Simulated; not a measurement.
# Ni3IrP4Pr2, a composed functional: a self-consistent calculation at fixed positions

Program: an electronic-structure code (development build), plane waves with its own PAW datasets. The cell is a crystal's, with a point defect. It was generated, and needn't be a real material.

## Input

Lengths are in Å, energies in eV and positions fractional. Keys for the starting density, mixing and convergence are left out.

```yaml
crystal:
  lattice:
    - [-2.007975, 2.03135, 4.852133]
    - [4.029443, 0.0039, 0.003993]
    - [2.015775, 6.018588, -4.817471]
  atoms:
    - { symbol: Ni, position: [0.11875, 0.248023, 0.622817] }
    - { symbol: Ir, position: [0.639388, 0.263199, 0.118261] }
    - { symbol: Ni, position: [0.373289, 0.761843, 0.86921] }
    - { symbol: Ni, position: [0.879413, 0.733747, 0.372421] }
    - { symbol: P, position: [0.05965, 0.373584, 0.31029] }
    - { symbol: P, position: [0.548501, 0.345535, 0.813798] }
    - { symbol: P, position: [0.437865, 0.61373, 0.193493] }
    - { symbol: P, position: [0.918704, 0.615119, 0.687435] }
    - { symbol: Pr, position: [0.013437, 0.993934, 0.006408] }
    - { symbol: Pr, position: [0.490921, 0.004119, 0.500908] }
kpoints:
  mp_grid: { grid: [4, 5, 3], shift: [0.5, 0.0, 0.0] }
magnetization:
  spin_polarized: false
scf:
  occupations: { method: fermi_dirac }
  lower_state_search: "off"
hamiltonian:
  pseudopotentials: { kind: paw }
  xc: { exchange: { rpw86: 0.6, pbe: 0.4 }, correlation: vwn5 }
basis:
  ecutwfc: 420
```

## Result

- Free energy: -46930.2035 eV per cell, -4693.0203 eV per atom (its zero depends on the PAW datasets)
- Energy extrapolated to zero smearing: -46929.7928 eV per cell
- Valence electrons: 117
- k-points at the start of the run: 30
- Spin: not polarised

Electrons near each atom are the smooth valence density's integral over a sphere (radii in Å: Ni 1.38, Ir 1.40, P 1.39, Pr 1.40). The spheres may overlap, only waves up to 11 Å⁻¹ are summed, and the values aren't ionic charges.

| Atom | Electrons |
|---|---|
| Ni 1 | 17.84 |
| Ir 2 | 16.36 |
| Ni 3 | 17.91 |
| Ni 4 | 17.92 |
| P 5 | 5.09 |
| P 6 | 5.16 |
| P 7 | 5.01 |
| P 8 | 4.81 |
| Pr 9 | 10.54 |
| Pr 10 | 10.52 |

Long-wave Fourier components of the smooth valence density, as its integral over the cell times exp(-iG·r), in electrons:

| h k l | d, Å | Re | Im |
|---|---|---|---|
| 0 0 1 | 7.412 | -1.20 | 1.23 |
| 1 0 0 | 5.060 | 3.14 | -1.91 |
| 1 0 -1 | 4.845 | -43.3 | 2.72 |
| 1 0 1 | 3.728 | 7.56 | -3.90 |
| 0 1 0 | 3.723 | 6.14 | 2.43 |
| 1 -1 -1 | 3.718 | 7.99 | 3.05 |
| 0 0 2 | 3.706 | 6.87 | 2.43 |
| 0 1 1 | 3.549 | 3.60 | 4.90 |
| 1 -1 0 | 3.541 | -0.38 | -1.29 |
| 1 0 -2 | 3.481 | 0.74 | 3.63 |
| 0 1 -1 | 3.142 | -1.61 | -0.20 |
| 1 -1 -2 | 3.141 | -4.75 | 3.09 |
| 0 1 2 | 2.850 | -32.7 | -2.31 |
| 1 -1 1 | 2.845 | -32.7 | -1.67 |

This state isn't known to be the ground state.
